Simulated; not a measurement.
# Nd3Ge4Li4, PBEsol: a self-consistent calculation at fixed positions

Program: an electronic-structure code (development build), plane waves with its own PAW datasets. The cell is strained, with displaced atoms. It was generated, and needn't be a real material.

## Input

Lengths are in Å, energies in eV and positions fractional. Keys for the starting density, mixing and convergence are left out.

```yaml
crystal:
  lattice:
    - [0.049898, 6.872948, 0.061173]
    - [4.395311, 0.032373, -0.059232]
    - [2.320941, 3.38677, -7.522233]
  atoms:
    - { symbol: Nd, position: [0.977722, 0.999374, 0.988336], spin: 3.0 }
    - { symbol: Nd, position: [0.362643, 0.869834, 0.266844], spin: -3.0 }
    - { symbol: Nd, position: [0.638145, 0.146512, 0.739415], spin: 3.0 }
    - { symbol: Ge, position: [0.701182, 0.48724, 0.993699] }
    - { symbol: Ge, position: [0.299704, 0.516114, 0.005542] }
    - { symbol: Ge, position: [0.227001, 0.237415, 0.566318] }
    - { symbol: Ge, position: [0.777396, 0.780263, 0.434763] }
    - { symbol: Li, position: [0.614217, 0.288956, 0.366369] }
    - { symbol: Li, position: [0.019203, 0.306238, 0.339898] }
    - { symbol: Li, position: [0.383847, 0.684515, 0.643862] }
    - { symbol: Li, position: [0.971888, 0.674216, 0.667777] }
kpoints:
  mp_grid: { grid: [3, 4, 3], shift: [0.0, 0.5, 0.0] }
magnetization:
  spin_polarized: true
scf:
  occupations: { method: fermi_dirac }
hamiltonian:
  pseudopotentials: { kind: paw }
  xc: pbesol
basis:
  ecutwfc: 420
```

## Result

- Free energy: -39539.0642 eV per cell, -3594.4604 eV per atom (its zero depends on the PAW datasets)
- Energy extrapolated to zero smearing: -39538.7620 eV per cell
- Valence electrons: 110
- k-points at the start of the run: 18
- Spin: collinear
- Total spin moment of the cell: about 3.3 μB

Electrons near each atom are the smooth valence density's integral over a sphere (radii in Å: Nd 1.40, Ge 1.40, Li 1.40). The spheres may overlap, only waves up to 11 Å⁻¹ are summed, and the values aren't ionic charges. The spin moments are the program's own, from other spheres that don't overlap.

| Atom | Electrons | Spin moment, μB |
|---|---|---|
| Nd 1 | 11.54 | 3.18 |
| Nd 2 | 11.51 | -3.27 |
| Nd 3 | 11.53 | 3.25 |
| Ge 4 | 13.00 | -0.01 |
| Ge 5 | 12.87 | -0.01 |
| Ge 6 | 12.92 | 0.00 |
| Ge 7 | 12.90 | -0.01 |
| Li 8 | 2.94 | -0.01 |
| Li 9 | 2.87 | -0.01 |
| Li 10 | 2.93 | 0.01 |
| Li 11 | 2.90 | 0.01 |

Long-wave Fourier components of the smooth valence density, as its integral over the cell times exp(-iG·r), in electrons:

| h k l | d, Å | Re | Im |
|---|---|---|---|
| 0 0 1 | 7.520 | 5.89 | 1.26 |
| 1 0 0 | 6.293 | -5.99 | 1.73 |
| 1 0 1 | 6.208 | -5.24 | 2.51 |
| 0 1 1 | 4.248 | 0.85 | -0.62 |
| 0 1 0 | 4.188 | -1.97 | -0.74 |
| 1 0 -1 | 4.085 | 3.38 | 0.94 |
| 1 0 2 | 4.016 | -4.10 | 2.39 |
| 0 0 2 | 3.760 | 25.7 | 2.02 |
| 1 1 1 | 3.727 | 19.8 | 1.14 |
| 1 -1 0 | 3.677 | 15.3 | 1.41 |
| 2 0 1 | 3.436 | 20.2 | 1.65 |
| 1 1 2 | 3.357 | 0.34 | 3.50 |
| 0 1 2 | 3.349 | -29.4 | 3.21 |
| 1 -1 -1 | 3.346 | -5.34 | -0.45 |

This state isn't known to be the ground state. An open f shell has many self-consistent states, and a run often ends in a higher one.
